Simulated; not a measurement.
# FeCo, PBE: a self-consistent calculation at fixed positions

Program: an electronic-structure code (development build), plane waves with its own PAW datasets. The cell is a known structure type with other elements put in, at an estimated volume, with no exact symmetry. It was generated, and needn't be a real material.

## Input

Lengths are in Å, energies in eV and positions fractional. Keys for the starting density, mixing and convergence are left out.

```yaml
crystal:
  lattice:
    - [2.44591947, -0.04919348, -0.13324442]
    - [-0.01455258, 2.47576341, 0.07261718]
    - [0.04328522, 0.14560675, 3.50278091]
  atoms:
    - { symbol: Fe, position: [0.016401946, 0.025255365, 0.003954688], spin: 2.92, spin_axis: [0.0, 0.0, 1.0] }
    - { symbol: Co, position: [0.472222997, 0.508331649, 0.496189615], spin: 2.19, spin_axis: [1.0, 0.0, 0.0] }
kpoints:
  mp_grid: { grid: [7, 7, 5], shift: [0.5, 0.0, 0.0] }
magnetization:
  noncollinear: true
  spin_orbit: false
scf:
  occupations: { method: fermi_dirac, width: 0.0295 }
hamiltonian:
  pseudopotentials: { kind: paw }
  xc: pbe
basis:
  ecutwfc: 420
```

## Result

The moments were held by a constraint that the input above leaves out: spin_locking {"lock_directions": true}.

- Free energy: -9606.2986 eV per cell, -4803.1493 eV per atom (its zero depends on the PAW datasets)
- Energy extrapolated to zero smearing: -9606.2942 eV per cell
- Valence electrons: 33
- k-points at the start of the run: 123
- Spin: spinor wavefunctions
- Total spin moment of the cell: about (0.0, 0.0, 1.9) μB

Electrons near each atom are the smooth valence density's integral over a sphere (radii in Å: Fe 1.40, Co 1.39). The spheres may overlap, only waves up to 11 Å⁻¹ are summed, and the values aren't ionic charges. The spin moments are the program's own, under a smooth weight round each atom that overlaps its neighbours', so an atom can show some of a neighbour's spin and they needn't add up to the total.

| Atom | Electrons | Spin moment (x, y, z), μB |
|---|---|---|
| Fe 1 | 16.22 | 0.00, 0.00, 1.82 |
| Co 2 | 17.24 | 0.00, 0.00, 0.04 |

Long-wave Fourier components of the smooth valence density, as its integral over the cell times exp(-iG·r), in electrons:

| h k l | d, Å | Re | Im |
|---|---|---|---|
| 0 0 1 | 3.494 | -1.15 | -0.64 |
| 0 1 0 | 2.470 | -1.30 | -1.00 |
| 1 0 0 | 2.447 | -1.08 | -2.97 |
| 0 1 1 | 2.087 | 18.4 | -1.87 |
| 1 0 -1 | 2.044 | 18.1 | 0.79 |
| 1 0 1 | 1.967 | 17.3 | 0.80 |
| 0 1 -1 | 1.954 | 17.4 | -1.80 |
| 1 -1 0 | 1.760 | 15.5 | 2.30 |
| 0 0 2 | 1.747 | 15.6 | 0.04 |
| 1 1 0 | 1.717 | 15.0 | -0.82 |
| 1 -1 -1 | 1.625 | -1.03 | -1.04 |
| 1 1 1 | 1.553 | -1.34 | -2.83 |
| 1 1 -1 | 1.529 | -1.30 | -2.13 |
| 1 -1 1 | 1.524 | -0.95 | -1.60 |
